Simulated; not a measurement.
# Tm2Zn4, PBE: a self-consistent calculation at fixed positions

Program: an electronic-structure code (development build), plane waves with its own PAW datasets. The cell is a known structure type with other elements put in, at an estimated volume. It was generated, and needn't be a real material.

## Input

Lengths are in Å, energies in eV and positions fractional. Keys for the starting density, mixing and convergence are left out.

```yaml
crystal:
  lattice:
    - [0.0, 3.725847, 3.725847]
    - [3.725847, 0.0, 3.725847]
    - [3.725847, 3.725847, 0.0]
  atoms:
    - { symbol: Tm, position: [0.0, 0.0, 0.0] }
    - { symbol: Tm, position: [0.25, 0.25, 0.25] }
    - { symbol: Zn, position: [0.625, 0.625, 0.625] }
    - { symbol: Zn, position: [0.125, 0.625, 0.625] }
    - { symbol: Zn, position: [0.625, 0.625, 0.125] }
    - { symbol: Zn, position: [0.625, 0.125, 0.625] }
kpoints:
  mp_grid: { grid: [4, 4, 4], shift: [0.0, 0.0, 0.0] }
magnetization:
  spin_polarized: false
scf:
  occupations: { method: fermi_dirac }
  lower_state_search: "off"
hamiltonian:
  pseudopotentials: { kind: paw }
  xc: pbe
basis:
  ecutwfc: 420
```

## Result

- Free energy: -39100.7222 eV per cell, -6516.7870 eV per atom (its zero depends on the PAW datasets)
- Energy extrapolated to zero smearing: -39100.4044 eV per cell
- Valence electrons: 94
- k-points at the start of the run: 8
- Spin: not polarised

Electrons near each atom are the smooth valence density's integral over a sphere (radii in Å: Tm 1.40, Zn 1.40). The spheres may overlap, only waves up to 11 Å⁻¹ are summed, and the values aren't ionic charges.

| Atom | Electrons |
|---|---|
| Tm 1 | 21.02 |
| Tm 2 | 21.02 |
| Zn 3 | 11.44 |
| Zn 4 | 11.44 |
| Zn 5 | 11.44 |
| Zn 6 | 11.44 |

Long-wave Fourier components of the smooth valence density, as its integral over the cell times exp(-iG·r), in electrons:

| h k l | d, Å | Re | Im |
|---|---|---|---|
| 0 0 1 | 4.302 | 4.61 | -4.61 |
| 0 1 0 | 4.302 | 4.61 | -4.61 |
| 1 0 0 | 4.302 | 4.61 | -4.61 |
| 1 1 1 | 4.302 | 4.61 | 4.61 |
| 0 1 -1 | 2.635 | 29.0 | 0.00 |
| 1 0 -1 | 2.635 | 29.0 | 0.00 |
| 1 1 2 | 2.635 | 29.0 | 0.00 |
| 1 2 1 | 2.635 | 29.0 | 0.00 |
| 1 -1 0 | 2.635 | 29.0 | 0.00 |
| 2 1 1 | 2.635 | 29.0 | 0.00 |
| 0 1 2 | 2.247 | 22.8 | 22.8 |
| 0 2 1 | 2.247 | 22.8 | 22.8 |
| 1 0 2 | 2.247 | 22.8 | 22.8 |
| 1 1 -1 | 2.247 | 22.8 | -22.8 |

This state isn't known to be the ground state.
